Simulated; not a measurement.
# Au4S8Na4, PBE: a self-consistent calculation at fixed positions

Program: an electronic-structure code (development build), plane waves with its own PAW datasets. The cell is a known structure type with other elements put in, then strained and with its atoms displaced. It was generated, and needn't be a real material.

## Input

Lengths are in Å, energies in eV and positions fractional. Keys for the starting density, mixing and convergence are left out.

```yaml
crystal:
  lattice:
    - [6.913438, 0.066634, -0.058433]
    - [0.079816, 8.156186, -0.015686]
    - [-1.800991, -0.028989, 6.404482]
  atoms:
    - { symbol: Au, position: [0.215491, 0.633628, 0.00771] }
    - { symbol: Au, position: [0.773216, 0.131815, 0.492427] }
    - { symbol: Au, position: [0.782772, 0.366818, 0.996476] }
    - { symbol: Au, position: [0.213667, 0.874227, 0.511241] }
    - { symbol: S, position: [0.42063, 0.832485, 0.249819] }
    - { symbol: S, position: [0.585349, 0.325157, 0.253536] }
    - { symbol: S, position: [0.580677, 0.163791, 0.742864] }
    - { symbol: S, position: [0.40822, 0.671683, 0.739538] }
    - { symbol: Na, position: [0.283958, 0.369062, 0.485758] }
    - { symbol: Na, position: [0.723365, 0.864081, 0.015966] }
    - { symbol: Na, position: [0.732011, 0.636686, 0.516669] }
    - { symbol: Na, position: [0.271203, 0.134824, 0.98601] }
    - { symbol: S, position: [0.976138, 0.56893, 0.201427] }
    - { symbol: S, position: [0.019462, 0.086653, 0.291051] }
    - { symbol: S, position: [0.019924, 0.42294, 0.782292] }
    - { symbol: S, position: [0.984641, 0.924709, 0.724272] }
kpoints:
  mp_grid: { grid: [3, 3, 3], shift: [0.5, 0.5, 0.5] }
magnetization:
  spin_polarized: false
scf:
  occupations: { method: fermi_dirac }
  lower_state_search: "off"
hamiltonian:
  pseudopotentials: { kind: paw }
  xc: pbe
basis:
  ecutwfc: 420
```

## Result

- Free energy: -65767.2208 eV per cell, -4110.4513 eV per atom (its zero depends on the PAW datasets)
- Energy extrapolated to zero smearing: -65767.2172 eV per cell
- Valence electrons: 160
- k-points at the start of the run: 14
- Spin: not polarised

Electrons near each atom are the smooth valence density's integral over a sphere (radii in Å: Au 1.40, S 1.32, Na 1.40). The spheres may overlap, only waves up to 11 Å⁻¹ are summed, and the values aren't ionic charges.

| Atom | Electrons |
|---|---|
| Au 1 | 17.84 |
| Au 2 | 17.91 |
| Au 3 | 17.86 |
| Au 4 | 17.87 |
| S 5 | 5.23 |
| S 6 | 5.31 |
| S 7 | 5.27 |
| S 8 | 5.27 |
| Na 9 | 8.24 |
| Na 10 | 8.21 |
| Na 11 | 8.22 |
| Na 12 | 8.23 |
| S 13 | 5.33 |
| S 14 | 5.27 |
| S 15 | 5.23 |
| S 16 | 5.26 |

Long-wave Fourier components of the smooth valence density, as its integral over the cell times exp(-iG·r), in electrons:

| h k l | d, Å | Re | Im |
|---|---|---|---|
| 0 1 0 | 8.155 | 0.83 | -0.75 |
| 1 0 0 | 6.639 | 10.9 | 0.22 |
| 0 0 1 | 6.389 | -0.20 | 0.19 |
| 1 0 -1 | 5.420 | 0.52 | -0.71 |
| 1 1 0 | 5.194 | 28.7 | 0.60 |
| 1 -1 0 | 5.104 | -30.1 | -1.17 |
| 0 1 -1 | 5.038 | -24.4 | 0.05 |
| 0 1 1 | 5.021 | -26.7 | 1.38 |
| 1 1 -1 | 4.551 | -11.9 | -1.56 |
| 1 -1 -1 | 4.478 | -13.2 | 0.67 |
| 0 2 0 | 4.077 | -7.36 | -0.14 |
| 1 0 1 | 4.071 | 2.80 | 0.24 |
| 1 1 1 | 3.655 | -14.6 | -0.83 |
| 1 -1 1 | 3.630 | -13.8 | 1.08 |

This state isn't known to be the ground state.
